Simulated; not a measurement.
# PrSi2B2, PBE: a self-consistent calculation at fixed positions

Program: an electronic-structure code (development build), plane waves with its own PAW datasets. The cell is a known structure type with other elements put in, then strained and with its atoms displaced. It was generated, and needn't be a real material.

## Input

Lengths are in Å, energies in eV and positions fractional. Keys for the starting density, mixing and convergence are left out.

```yaml
crystal:
  lattice:
    - [-0.0228, 3.925041, 0.018794]
    - [3.881445, -0.0228, 0.016646]
    - [1.909613, 1.928868, -4.446582]
  atoms:
    - { symbol: Pr, position: [0.011998, 0.999106, 0.96352] }
    - { symbol: Si, position: [0.36295, 0.390797, 0.19196] }
    - { symbol: Si, position: [0.583139, 0.642677, 0.819747] }
    - { symbol: B, position: [0.716201, 0.2415, 0.537347] }
    - { symbol: B, position: [0.244173, 0.758564, 0.491529] }
kpoints:
  mp_grid: { grid: [5, 5, 4], shift: [0.0, 0.0, 0.5] }
magnetization:
  spin_polarized: false
scf:
  occupations: { method: fermi_dirac }
  lower_state_search: "off"
hamiltonian:
  pseudopotentials: { kind: paw }
  xc: pbe
basis:
  ecutwfc: 420
```

## Result

- Free energy: -8511.4697 eV per cell, -1702.2939 eV per atom (its zero depends on the PAW datasets)
- Energy extrapolated to zero smearing: -8511.3451 eV per cell
- Valence electrons: 27
- k-points at the start of the run: 50
- Spin: not polarised

Electrons near each atom are the smooth valence density's integral over a sphere (radii in Å: Pr 1.40, Si 1.40, B 1.15). The spheres may overlap, only waves up to 11 Å⁻¹ are summed, and the values aren't ionic charges.

| Atom | Electrons |
|---|---|
| Pr 1 | 10.72 |
| Si 2 | 4.23 |
| Si 3 | 4.45 |
| B 4 | 2.51 |
| B 5 | 2.47 |

Long-wave Fourier components of the smooth valence density, as its integral over the cell times exp(-iG·r), in electrons:

| h k l | d, Å | Re | Im |
|---|---|---|---|
| 0 0 1 | 4.464 | 6.24 | 2.33 |
| 1 0 0 | 3.606 | 4.14 | -1.04 |
| 1 0 1 | 3.580 | 3.75 | 0.66 |
| 0 1 0 | 3.571 | 4.81 | 0.33 |
| 0 1 1 | 3.548 | 3.98 | 2.09 |
| 1 -1 0 | 2.776 | 4.23 | -0.24 |
| 1 1 1 | 2.744 | 4.03 | 0.74 |
| 1 0 -1 | 2.383 | 3.87 | -1.02 |
| 0 1 -1 | 2.372 | 3.29 | -0.83 |
| 1 0 2 | 2.360 | 3.48 | 1.31 |
| 1 -1 -1 | 2.358 | 5.44 | -0.60 |
| 1 -1 1 | 2.357 | 5.48 | 0.67 |
| 0 1 2 | 2.352 | 2.55 | 1.71 |
| 1 1 0 | 2.351 | 5.32 | -0.05 |

This state isn't known to be the ground state.
